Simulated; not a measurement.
# Cu4Pb2O4, r2SCAN with spin-orbit coupling: a self-consistent calculation at fixed positions

Program: an electronic-structure code (development build), plane waves with its own PAW datasets. The cell matches entry 1535315 of the Crystallography Open Database, at 1.004 times its volume per atom.

## Input

Lengths are in Å, energies in eV and positions fractional. Keys for the starting density, mixing and convergence are left out.

```yaml
crystal:
  lattice:
    - [4.117354, 4.150854, 0.0]
    - [4.117354, -4.150854, 0.0]
    - [4.078947, 0.0, -4.432551]
  atoms:
    - { symbol: Cu, position: [0.0, 0.0, 0.0] }
    - { symbol: Cu, position: [0.0, 0.0, 0.5] }
    - { symbol: Pb, position: [0.3725, 0.6275, 0.75] }
    - { symbol: Pb, position: [0.6275, 0.3725, 0.25] }
    - { symbol: O, position: [0.3541, 0.9875, 0.7899] }
    - { symbol: O, position: [0.0125, 0.6459, 0.7101] }
    - { symbol: O, position: [0.6459, 0.0125, 0.2101] }
    - { symbol: O, position: [0.9875, 0.3541, 0.2899] }
    - { symbol: Cu, position: [0.5, 0.0, 0.0] }
    - { symbol: Cu, position: [0.0, 0.5, 0.5] }
kpoints:
  mp_grid: { grid: [4, 4, 4], shift: [0.5, 0.5, 0.0] }
magnetization:
  noncollinear: true
  spin_orbit: true
scf:
  occupations: { method: fermi_dirac }
hamiltonian:
  pseudopotentials: { kind: paw_fr }
  xc: r2scan
basis:
  ecutwfc: 500
```

## Result

- Free energy: -52564.3728 eV per cell, -5256.4373 eV per atom (its zero depends on the PAW datasets)
- Energy extrapolated to zero smearing: -52564.3723 eV per cell
- Valence electrons: 128
- k-points at the start of the run: 22
- Spin: spinor wavefunctions, with every site's spin moment under 0.01 μB

Electrons near each atom are the smooth valence density's integral over a sphere (radii in Å: Cu 1.40, Pb 1.40, O 0.95). The spheres may overlap, only waves up to 11 Å⁻¹ are summed, and the values aren't ionic charges.

| Atom | Electrons |
|---|---|
| Cu 1 | 18.90 |
| Cu 2 | 18.90 |
| Pb 3 | 11.96 |
| Pb 4 | 11.96 |
| O 5 | 5.73 |
| O 6 | 5.73 |
| O 7 | 5.73 |
| O 8 | 5.73 |
| Cu 9 | 18.94 |
| Cu 10 | 18.94 |

Long-wave Fourier components of the smooth valence density, as the integral over the cell of the density times exp(-iG·r), in electrons:

| h k l | d, Å | Re | Im |
|---|---|---|---|
| 0 1 0 | 4.894 | 23.3 | 0.00 |
| 1 0 0 | 4.894 | 23.3 | 0.00 |
| 0 1 1 | 4.867 | 13.9 | 0.00 |
| 1 0 1 | 4.867 | -13.9 | 0.00 |
| 1 -1 0 | 4.151 | -14.3 | 0.00 |
| 1 -1 1 | 3.030 | -2.14 | 0.00 |
| 1 -1 -1 | 3.030 | 2.14 | 0.00 |
| 1 1 0 | 3.030 | 5.34 | 0.00 |
| 1 1 2 | 3.004 | 0.63 | 0.00 |
| 0 2 1 | 2.923 | 24.2 | 0.00 |
| 2 0 1 | 2.923 | -24.2 | 0.00 |
| 0 1 -1 | 2.644 | 46.7 | 0.00 |
| 1 0 -1 | 2.644 | -46.7 | 0.00 |
| 0 1 2 | 2.631 | 36.3 | 0.00 |

This state isn't known to be the ground state.
